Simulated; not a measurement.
# MnCo, PBEsol with spin-orbit coupling: a self-consistent calculation at fixed positions

Program: an electronic-structure code (development build), plane waves with its own PAW datasets. The cell is a known structure type with other elements put in, at an estimated volume, with no exact symmetry. It was generated, and needn't be a real material.

## Input

Lengths are in Å, energies in eV and positions fractional. Keys for the starting density, mixing and convergence are left out.

```yaml
crystal:
  lattice:
    - [2.89115227, -0.08732621, 0.0490709]
    - [-0.0282389, 2.74434251, -0.0276073]
    - [0.05199564, 0.03110471, 2.82417679]
  atoms:
    - { symbol: Mn, position: [0.01754426, 0.004424766, 0.979106199], spin: 3.26, spin_axis: [0.0, 0.0, 1.0] }
    - { symbol: Co, position: [0.532090367, 0.486002617, 0.51115673], spin: 2.17, spin_axis: [0.86603, 0.0, 0.5] }
kpoints:
  mp_grid: { grid: [6, 7, 6], shift: [0.5, 0.5, 0.5] }
magnetization:
  noncollinear: true
  spin_orbit: true
scf:
  occupations: { method: fermi_dirac, width: 0.1108 }
hamiltonian:
  pseudopotentials: { kind: paw_fr }
  xc: pbesol
basis:
  ecutwfc: 420
```

## Result

The moments were held by a constraint that the input above leaves out: spin_locking {"lock_directions": true}.

- Free energy: -8961.8846 eV per cell, -4480.9423 eV per atom (its zero depends on the PAW datasets)
- Energy extrapolated to zero smearing: -8961.8432 eV per cell
- Valence electrons: 32
- k-points at the start of the run: 252
- Spin: spinor wavefunctions
- Total spin moment of the cell: about (1.1, 0.0, 3.4) μB

Electrons near each atom are the smooth valence density's integral over a sphere (radii in Å: Mn 1.40, Co 1.39). The spheres may overlap, only waves up to 11 Å⁻¹ are summed, and the values aren't ionic charges. The spin moments are the program's own, under a smooth weight round each atom that overlaps its neighbours', so an atom can show some of a neighbour's spin and they needn't add up to the total.

| Atom | Electrons | Spin moment (x, y, z), μB |
|---|---|---|
| Mn 1 | 14.90 | 0.01, 0.00, 2.63 |
| Co 2 | 17.07 | 1.04, 0.00, 0.73 |

Long-wave Fourier components of the smooth valence density, as its integral over the cell times exp(-iG·r), in electrons:

| h k l | d, Å | Re | Im |
|---|---|---|---|
| 1 0 0 | 2.889 | -2.01 | 1.36 |
| 0 0 1 | 2.823 | -2.25 | 2.18 |
| 0 1 0 | 2.742 | -2.14 | -1.33 |
| 1 0 1 | 2.055 | 17.0 | -2.45 |
| 1 -1 0 | 2.030 | 16.8 | -3.37 |
| 1 0 -1 | 1.984 | 16.5 | -3.00 |
| 0 1 1 | 1.969 | 16.7 | 0.92 |
| 0 1 -1 | 1.965 | 16.4 | 0.32 |
| 1 1 0 | 1.950 | 16.4 | -2.05 |
| 1 -1 1 | 1.667 | -1.43 | 3.10 |
| 1 -1 -1 | 1.631 | -1.87 | 0.45 |
| 1 1 1 | 1.623 | -1.79 | 1.37 |
| 1 1 -1 | 1.586 | -2.09 | -1.16 |
| 2 0 0 | 1.444 | 10.9 | -3.70 |
